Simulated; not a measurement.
# KCrF6Cs2, PBE: a self-consistent calculation at fixed positions

Program: an electronic-structure code (development build), plane waves with its own PAW datasets. The cell matches entry 1532263 of the Crystallography Open Database, at 1.001 times its volume per atom.

## Input

Lengths are in Å, energies in eV and positions fractional. Keys for the starting density, mixing and convergence are left out.

```yaml
crystal:
  lattice:
    - [0.0, 4.504003, 4.504003]
    - [4.504003, 0.0, 4.504003]
    - [4.504003, 4.504003, 0.0]
  atoms:
    - { symbol: K, position: [0.5, 0.5, 0.5] }
    - { symbol: Cr, position: [0.0, 0.0, 0.0] }
    - { symbol: F, position: [0.785, 0.215, 0.215] }
    - { symbol: F, position: [0.215, 0.785, 0.215] }
    - { symbol: F, position: [0.215, 0.785, 0.785] }
    - { symbol: F, position: [0.785, 0.215, 0.785] }
    - { symbol: F, position: [0.215, 0.215, 0.785] }
    - { symbol: F, position: [0.785, 0.785, 0.215] }
    - { symbol: Cs, position: [0.25, 0.25, 0.25] }
    - { symbol: Cs, position: [0.75, 0.75, 0.75] }
kpoints:
  mp_grid: { grid: [4, 4, 4], shift: [0.0, 0.0, 0.0] }
magnetization:
  spin_polarized: false
scf:
  occupations: { method: fermi_dirac }
  lower_state_search: "off"
hamiltonian:
  pseudopotentials: { kind: paw }
  xc: pbe
basis:
  ecutwfc: 420
```

## Result

- Free energy: -21117.0158 eV per cell, -2111.7016 eV per atom (its zero depends on the PAW datasets)
- Energy extrapolated to zero smearing: -21116.8097 eV per cell
- Valence electrons: 83
- k-points at the start of the run: 8
- Spin: not polarised

Electrons near each atom are the smooth valence density's integral over a sphere (radii in Å: K 1.40, Cr 1.40, F 0.96, Cs 1.40). The spheres may overlap, only waves up to 11 Å⁻¹ are summed, and the values aren't ionic charges.

| Atom | Electrons |
|---|---|
| K 1 | 7.90 |
| Cr 2 | 14.14 |
| F 3 | 6.71 |
| F 4 | 6.71 |
| F 5 | 6.71 |
| F 6 | 6.71 |
| F 7 | 6.71 |
| F 8 | 6.71 |
| Cs 9 | 6.70 |
| Cs 10 | 6.70 |

Long-wave Fourier components of the smooth valence density, as its integral over the cell times exp(-iG·r), in electrons:

| h k l | d, Å | Re | Im |
|---|---|---|---|
| 0 0 1 | 5.201 | 13.3 | 0.00 |
| 0 1 0 | 5.201 | 13.3 | 0.00 |
| 1 0 0 | 5.201 | 13.3 | 0.00 |
| 1 1 1 | 5.201 | 13.3 | 0.00 |
| 0 1 1 | 4.504 | 21.2 | 0.00 |
| 1 0 1 | 4.504 | 21.2 | 0.00 |
| 1 1 0 | 4.504 | 21.2 | 0.00 |
| 0 1 -1 | 3.185 | 12.4 | 0.00 |
| 1 0 -1 | 3.185 | 12.4 | 0.00 |
| 1 1 2 | 3.185 | 12.4 | 0.00 |
| 1 -1 0 | 3.185 | 12.4 | 0.00 |
| 1 2 1 | 3.185 | 12.4 | 0.00 |
| 2 1 1 | 3.185 | 12.4 | 0.00 |
| 0 1 2 | 2.716 | 2.19 | 0.00 |

This state isn't known to be the ground state.
